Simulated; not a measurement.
# RbF3V, r2SCANh: a self-consistent calculation at fixed positions

Program: an electronic-structure code (development build), plane waves with its own PAW datasets. The cell matches entry 4344528 of the Crystallography Open Database, at 1.021 times its volume per atom.

## Input

Lengths are in Å, energies in eV and positions fractional. Keys for the starting density, mixing and convergence are left out.

```yaml
crystal:
  lattice:
    - [4.211598, 0.0, 0.0]
    - [0.0, 4.211598, 0.0]
    - [0.0, 0.0, 4.211598]
  atoms:
    - { symbol: Rb, position: [0.0, 0.0, 0.0] }
    - { symbol: F, position: [0.5, 0.5, 0.0] }
    - { symbol: F, position: [0.0, 0.5, 0.5] }
    - { symbol: F, position: [0.5, 0.0, 0.5] }
    - { symbol: V, position: [0.5, 0.5, 0.5], spin: 2.0 }
kpoints:
  mp_grid: { grid: [3, 3, 3], shift: [0, 0, 0] }
magnetization:
  spin_polarized: true
scf:
  occupations: { method: fermi_dirac, width: 0.1217 }
hamiltonian:
  pseudopotentials: { kind: paw }
  xc: r2scanh
basis:
  ecutwfc: 500
```

## Result

The hybrid ran on the mesh above. Its free energy and density were then corrected to a 4×4×4 mesh, by adding the change that an r2SCAN run showed between the two meshes.

- Free energy: -8630.1751 eV per cell, -1726.0350 eV per atom (its zero depends on the PAW datasets)
- Valence electrons: 43
- k-points at the start of the run: 4
- Spin: collinear
- Total spin moment of the cell: about 3.0 μB

Electrons near each atom are the smooth valence density's integral over a sphere (radii in Å: Rb 1.40, F 0.96, V 1.40). The spheres may overlap, only waves up to 11 Å⁻¹ are summed, and the values aren't ionic charges. The spin moments are the program's own, from other spheres that don't overlap.

| Atom | Electrons | Spin moment, μB |
|---|---|---|
| Rb 1 | 7.47 | 0.00 |
| F 2 | 6.77 | 0.03 |
| F 3 | 6.77 | 0.03 |
| F 4 | 6.77 | 0.03 |
| V 5 | 12.12 | 2.31 |

Long-wave Fourier components of the smooth valence density, as its integral over the cell times exp(-iG·r), in electrons:

| h k l | d, Å | Re | Im |
|---|---|---|---|
| 0 0 1 | 4.212 | -10.5 | 0.00 |
| 0 1 0 | 4.212 | -10.5 | 0.00 |
| 1 0 0 | 4.212 | -10.5 | 0.00 |
| 0 1 1 | 2.978 | 6.94 | 0.00 |
| 0 1 -1 | 2.978 | 6.94 | 0.00 |
| 1 0 1 | 2.978 | 6.94 | 0.00 |
| 1 0 -1 | 2.978 | 6.94 | 0.00 |
| 1 1 0 | 2.978 | 6.94 | 0.00 |
| 1 -1 0 | 2.978 | 6.94 | 0.00 |
| 1 1 1 | 2.432 | 10.3 | 0.00 |
| 1 1 -1 | 2.432 | 10.3 | 0.00 |
| 1 -1 1 | 2.432 | 10.3 | 0.00 |
| 1 -1 -1 | 2.432 | 10.3 | 0.00 |
| 0 0 2 | 2.106 | 21.1 | 0.00 |

This state isn't known to be the ground state. A hybrid can settle in a wrong state on a partly filled d or f shell, so these values are doubtful.
